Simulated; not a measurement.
# Li4H4Rh, r2SCAN: a self-consistent calculation at fixed positions

Program: an electronic-structure code (development build), plane waves with its own PAW datasets. The cell is strained, with displaced atoms. It was generated, and needn't be a real material.

## Input

Lengths are in Å, energies in eV and positions fractional. Keys for the starting density, mixing and convergence are left out.

```yaml
crystal:
  lattice:
    - [0.010826, -0.005714, 4.149448]
    - [3.08205, -3.091645, 2.087469]
    - [3.178947, 3.199368, -2.070785]
  atoms:
    - { symbol: Li, position: [0.183264, 0.213701, 0.627096] }
    - { symbol: Li, position: [0.383174, 0.36555, 0.18907] }
    - { symbol: Li, position: [0.793459, 0.779367, 0.353781] }
    - { symbol: Li, position: [0.58029, 0.61213, 0.837289] }
    - { symbol: H, position: [0.251064, 0.807046, 0.383295] }
    - { symbol: H, position: [0.079349, 0.633426, 0.780899] }
    - { symbol: H, position: [0.709421, 0.23153, 0.625996] }
    - { symbol: H, position: [0.917908, 0.376264, 0.218789] }
    - { symbol: Rh, position: [0.003672, 0.003598, 0.01453] }
kpoints:
  mp_grid: { grid: [5, 4, 4], shift: [0.5, 0.5, 0.5] }
magnetization:
  spin_polarized: false
scf:
  occupations: { method: fermi_dirac }
  lower_state_search: "off"
hamiltonian:
  pseudopotentials: { kind: paw }
  xc: r2scan
basis:
  ecutwfc: 500
```

## Result

- Free energy: -7302.7686 eV per cell, -811.4187 eV per atom (its zero depends on the PAW datasets)
- Energy extrapolated to zero smearing: -7302.7391 eV per cell
- Valence electrons: 33
- k-points at the start of the run: 40
- Spin: not polarised

Electrons near each atom are the smooth valence density's integral over a sphere (radii in Å: Li 1.40, H 0.66, Rh 1.40). The spheres may overlap, only waves up to 11 Å⁻¹ are summed, and the values aren't ionic charges.

| Atom | Electrons |
|---|---|
| Li 1 | 2.85 |
| Li 2 | 2.86 |
| Li 3 | 2.88 |
| Li 4 | 2.90 |
| H 5 | 0.65 |
| H 6 | 0.65 |
| H 7 | 0.64 |
| H 8 | 0.68 |
| Rh 9 | 16.23 |

Long-wave Fourier components of the smooth valence density, as its integral over the cell times exp(-iG·r), in electrons:

| h k l | d, Å | Re | Im |
|---|---|---|---|
| 0 0 1 | 4.512 | 12.0 | -1.58 |
| 0 1 0 | 4.359 | 10.6 | -0.54 |
| 1 1 -1 | 3.467 | 10.1 | -0.36 |
| 1 1 0 | 3.467 | 10.2 | -0.74 |
| 1 0 0 | 3.458 | 11.1 | -0.58 |
| 1 0 -1 | 3.450 | 9.40 | 1.06 |
| 0 1 -1 | 3.141 | 8.57 | 1.21 |
| 0 1 1 | 3.129 | 9.30 | -1.12 |
| 1 1 -2 | 2.348 | 7.84 | 0.05 |
| 1 1 1 | 2.348 | 12.2 | -0.28 |
| 1 0 1 | 2.347 | 6.92 | -0.92 |
| 1 0 -2 | 2.340 | 11.7 | 1.84 |
| 1 2 -1 | 2.309 | 12.2 | 1.60 |
| 1 2 0 | 2.306 | 7.59 | -0.40 |

This state isn't known to be the ground state.
